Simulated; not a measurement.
# Sr2CrO4, PBE +U with spin-orbit coupling: a self-consistent calculation at fixed positions

Program: an electronic-structure code (development build), plane waves with its own PAW datasets. The cell is a known structure type with other elements put in, at an estimated volume. It was generated, and needn't be a real material.

## Input

Lengths are in Å, energies in eV and positions fractional. Keys for the starting density, mixing and convergence are left out.

```yaml
crystal:
  lattice:
    - [0.0, 3.83598039, 0.0]
    - [3.83598039, 0.0, 0.0]
    - [1.9179907, 1.9179907, -6.31233347]
  atoms:
    - { symbol: Sr, position: [0.3526, 0.3526, 0.2948] }
    - { symbol: Sr, position: [0.6474, 0.6474, 0.7052] }
    - { symbol: Cr, position: [0.0, 0.0, 0.0], spin: 3, spin_axis: [0.12665, 0.00873, 0.99191] }
    - { symbol: O, position: [0.5, 0.0, 0.0] }
    - { symbol: O, position: [0.0, 0.5, 0.0] }
    - { symbol: O, position: [0.1625, 0.1625, 0.675] }
    - { symbol: O, position: [0.8375, 0.8375, 0.325] }
kpoints:
  mp_grid: { grid: [5, 5, 3], shift: [0.0, 0.0, 0.0] }
magnetization:
  noncollinear: true
  spin_orbit: true
scf:
  occupations: { method: fermi_dirac, width: 0.0137 }
hamiltonian:
  pseudopotentials: { kind: paw_fr }
  xc: pbe
  hubbard:
    projectors: all-electron-ortho-atomic
    sites: [{ species: Cr, l: d, u: 2.16, j: 0.94 }]
total_charge: -2
basis:
  ecutwfc: 420
```

## Result

- Free energy: -12720.1203 eV per cell, -1817.1600 eV per atom (its zero depends on the PAW datasets)
- Energy extrapolated to zero smearing: -12720.1198 eV per cell
- Valence electrons: 60
- k-points at the start of the run: 38
- Spin: spinor wavefunctions
- Total spin moment of the cell: about (0.1, -0.1, 3.1) μB

Electrons near each atom are the smooth valence density's integral over a sphere (radii in Å: Sr 1.40, Cr 1.40, O 0.95). The spheres may overlap, only waves up to 11 Å⁻¹ are summed, and the values aren't ionic charges. The spin moments are the program's own, under a smooth weight round each atom that overlaps its neighbours', so an atom can show some of a neighbour's spin and they needn't add up to the total.

| Atom | Electrons | Spin moment (x, y, z), μB |
|---|---|---|
| Sr 1 | 8.32 | 0.00, 0.00, 0.00 |
| Sr 2 | 8.32 | 0.00, 0.00, 0.00 |
| Cr 3 | 14.71 | 0.08, -0.05, 2.58 |
| O 4 | 5.84 | 0.01, -0.01, 0.38 |
| O 5 | 5.84 | 0.01, -0.01, 0.38 |
| O 6 | 5.71 | 0.00, 0.00, 0.11 |
| O 7 | 5.71 | 0.00, 0.00, 0.11 |

Eigenvalues of the Hubbard occupation matrices (spin and orbital together):

- Cr 3 3d: 0.13 0.14 0.15 0.22 0.26 0.39 0.48 0.98 0.98 0.98

Long-wave Fourier components of the smooth valence density, as its integral over the cell times exp(-iG·r), in electrons:

| h k l | d, Å | Re | Im |
|---|---|---|---|
| 0 0 1 | 6.312 | 14.3 | 0.00 |
| 0 1 1 | 3.670 | 8.86 | 0.00 |
| 1 0 1 | 3.670 | 8.86 | 0.00 |
| 0 1 0 | 3.670 | 8.86 | 0.00 |
| 1 0 0 | 3.670 | 8.86 | 0.00 |
| 0 0 2 | 3.156 | 5.21 | 0.00 |
| 0 1 2 | 2.835 | 8.42 | 0.00 |
| 1 0 2 | 2.835 | 8.42 | 0.00 |
| 0 1 -1 | 2.835 | 8.42 | 0.00 |
| 1 0 -1 | 2.835 | 8.42 | 0.00 |
| 1 -1 0 | 2.712 | 16.9 | 0.00 |
| 1 1 1 | 2.712 | 16.9 | 0.00 |
| 1 1 2 | 2.492 | -5.28 | 0.00 |
| 1 -1 1 | 2.492 | -5.28 | 0.00 |

This state isn't known to be the ground state.
